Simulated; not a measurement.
# Hf10Bi6, r2SCAN: a self-consistent calculation at fixed positions

Program: an electronic-structure code (development build), plane waves with its own PAW datasets. The cell is a known structure type with other elements put in, then strained and with its atoms displaced. It was generated, and needn't be a real material.

## Input

Lengths are in Å, energies in eV and positions fractional. Keys for the starting density, mixing and convergence are left out.

```yaml
crystal:
  lattice:
    - [4.471704, 7.636843, 0.043505]
    - [-4.435583, 7.615989, 0.068774]
    - [-0.017337, 0.044478, 6.078416]
  atoms:
    - { symbol: Hf, position: [0.263759, 0.73819, 0.234114] }
    - { symbol: Hf, position: [0.258119, 0.007683, 0.758629] }
    - { symbol: Hf, position: [0.007339, 0.266593, 0.230806] }
    - { symbol: Hf, position: [0.757886, 0.226049, 0.766372] }
    - { symbol: Hf, position: [0.745991, 0.001396, 0.209431] }
    - { symbol: Hf, position: [0.995392, 0.749448, 0.74911] }
    - { symbol: Hf, position: [0.333344, 0.331031, 0.000269] }
    - { symbol: Hf, position: [0.665245, 0.682997, 0.494564] }
    - { symbol: Hf, position: [0.644923, 0.687535, 0.024411] }
    - { symbol: Hf, position: [0.3179, 0.329867, 0.492162] }
    - { symbol: Bi, position: [0.597928, 0.39171, 0.268459] }
    - { symbol: Bi, position: [0.618529, 0.995113, 0.735536] }
    - { symbol: Bi, position: [0.003985, 0.610018, 0.267771] }
    - { symbol: Bi, position: [0.405956, 0.617042, 0.728763] }
    - { symbol: Bi, position: [0.405889, 0.991085, 0.232998] }
    - { symbol: Bi, position: [0.015702, 0.382727, 0.757662] }
kpoints:
  mp_grid: { grid: [3, 3, 3], shift: [0.5, 0.5, 0.0] }
magnetization:
  spin_polarized: false
scf:
  occupations: { method: fermi_dirac, width: 0.0134 }
  lower_state_search: "off"
hamiltonian:
  pseudopotentials: { kind: paw }
  xc: r2scan
basis:
  ecutwfc: 500
```

## Result

- Free energy: -231795.4842 eV per cell, -14487.2178 eV per atom (its zero depends on the PAW datasets)
- Energy extrapolated to zero smearing: -231795.4803 eV per cell
- Valence electrons: 350
- k-points at the start of the run: 14
- Spin: not polarised

Electrons near each atom are the smooth valence density's integral over a sphere (radii in Å: Hf 1.40, Bi 1.40). The spheres may overlap, only waves up to 11 Å⁻¹ are summed, and the values aren't ionic charges.

| Atom | Electrons |
|---|---|
| Hf 1 | 23.72 |
| Hf 2 | 23.74 |
| Hf 3 | 23.70 |
| Hf 4 | 23.69 |
| Hf 5 | 23.75 |
| Hf 6 | 23.68 |
| Hf 7 | 23.92 |
| Hf 8 | 23.98 |
| Hf 9 | 23.99 |
| Hf 10 | 23.95 |
| Bi 11 | 13.01 |
| Bi 12 | 13.10 |
| Bi 13 | 13.06 |
| Bi 14 | 13.01 |
| Bi 15 | 13.11 |
| Bi 16 | 13.06 |

Long-wave Fourier components of the smooth valence density, as its integral over the cell times exp(-iG·r), in electrons:

| h k l | d, Å | Re | Im |
|---|---|---|---|
| 1 0 0 | 7.707 | -20.0 | -3.14 |
| 0 1 0 | 7.676 | -8.81 | 2.33 |
| 1 1 0 | 7.626 | -26.9 | 2.36 |
| 0 0 1 | 6.078 | 10.6 | -4.61 |
| 0 1 1 | 4.794 | 13.9 | 6.42 |
| 1 1 1 | 4.787 | 2.00 | 2.81 |
| 1 0 1 | 4.778 | -0.56 | 8.52 |
| 1 0 -1 | 4.767 | -0.36 | -4.21 |
| 0 1 -1 | 4.737 | 6.14 | -14.7 |
| 1 1 -1 | 4.719 | 8.34 | -3.37 |
| 1 -1 0 | 4.454 | 13.6 | 20.5 |
| 2 1 0 | 4.424 | 1.81 | 11.0 |
| 1 2 0 | 4.406 | 15.5 | 3.02 |
| 2 0 0 | 3.854 | -46.0 | -2.10 |

This state isn't known to be the ground state.
